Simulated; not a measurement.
# Te2Dy6Co, a composed functional: a self-consistent calculation at fixed positions

Program: an electronic-structure code (development build), plane waves with its own PAW datasets. The cell is a known structure type with other elements put in, at an estimated volume. It was generated, and needn't be a real material.

## Input

Lengths are in Å, energies in eV and positions fractional. Keys for the starting density, mixing and convergence are left out.

```yaml
crystal:
  lattice:
    - [8.27393235, 0.0, 0.0]
    - [-4.13696618, 7.16544092, 0.0]
    - [0.0, 0.0, 4.02917245]
  atoms:
    - { symbol: Te, position: [0.3333, 0.6667, 0.0] }
    - { symbol: Te, position: [0.6667, 0.3333, 0.0] }
    - { symbol: Dy, position: [0.6011, 0.0, 0.5] }
    - { symbol: Dy, position: [0.3989, 0.3989, 0.5] }
    - { symbol: Dy, position: [0.0, 0.6011, 0.5] }
    - { symbol: Co, position: [0.0, 0.0, 0.5] }
    - { symbol: Dy, position: [0.2385, 0.0, 0.0] }
    - { symbol: Dy, position: [0.7615, 0.7615, 0.0] }
    - { symbol: Dy, position: [0.0, 0.2385, 0.0] }
kpoints:
  mp_grid: { grid: [3, 3, 5], shift: [0.0, 0.0, 0.5] }
magnetization:
  spin_polarized: false
scf:
  occupations: { method: fermi_dirac }
  lower_state_search: "off"
hamiltonian:
  pseudopotentials: { kind: paw }
  xc: { exchange: pbe, correlation: none }
basis:
  ecutwfc: 420
```

## Result

- Free energy: -81888.5167 eV per cell, -9098.7241 eV per atom (its zero depends on the PAW datasets)
- Energy extrapolated to zero smearing: -81886.6151 eV per cell
- Valence electrons: 169
- k-points at the start of the run: 12
- Spin: not polarised

Electrons near each atom are the smooth valence density's integral over a sphere (radii in Å: Te 1.40, Dy 1.40, Co 1.39). The spheres may overlap, only waves up to 11 Å⁻¹ are summed, and the values aren't ionic charges.

| Atom | Electrons |
|---|---|
| Te 1 | 14.30 |
| Te 2 | 14.30 |
| Dy 3 | 17.92 |
| Dy 4 | 17.92 |
| Dy 5 | 17.92 |
| Co 6 | 16.58 |
| Dy 7 | 17.98 |
| Dy 8 | 17.97 |
| Dy 9 | 17.98 |

Long-wave Fourier components of the smooth valence density, as its integral over the cell times exp(-iG·r), in electrons:

| h k l | d, Å | Re | Im |
|---|---|---|---|
| 0 1 0 | 7.165 | 11.5 | 0.00 |
| 1 0 0 | 7.165 | 11.5 | 0.00 |
| 1 -1 0 | 7.165 | 11.5 | 0.00 |
| 1 1 0 | 4.137 | 5.17 | 4.46 |
| 1 -2 0 | 4.137 | 5.17 | 4.46 |
| 2 -1 0 | 4.137 | 5.17 | -4.46 |
| 0 0 1 | 4.029 | 8.90 | 0.00 |
| 0 2 0 | 3.583 | 11.5 | 0.00 |
| 2 0 0 | 3.583 | 11.5 | 0.00 |
| 2 -2 0 | 3.583 | 11.5 | 0.00 |
| 0 1 1 | 3.512 | 0.26 | 0.00 |
| 0 1 -1 | 3.512 | 0.26 | 0.00 |
| 1 0 1 | 3.512 | 0.26 | 0.00 |
| 1 0 -1 | 3.512 | 0.26 | 0.00 |

This state isn't known to be the ground state.
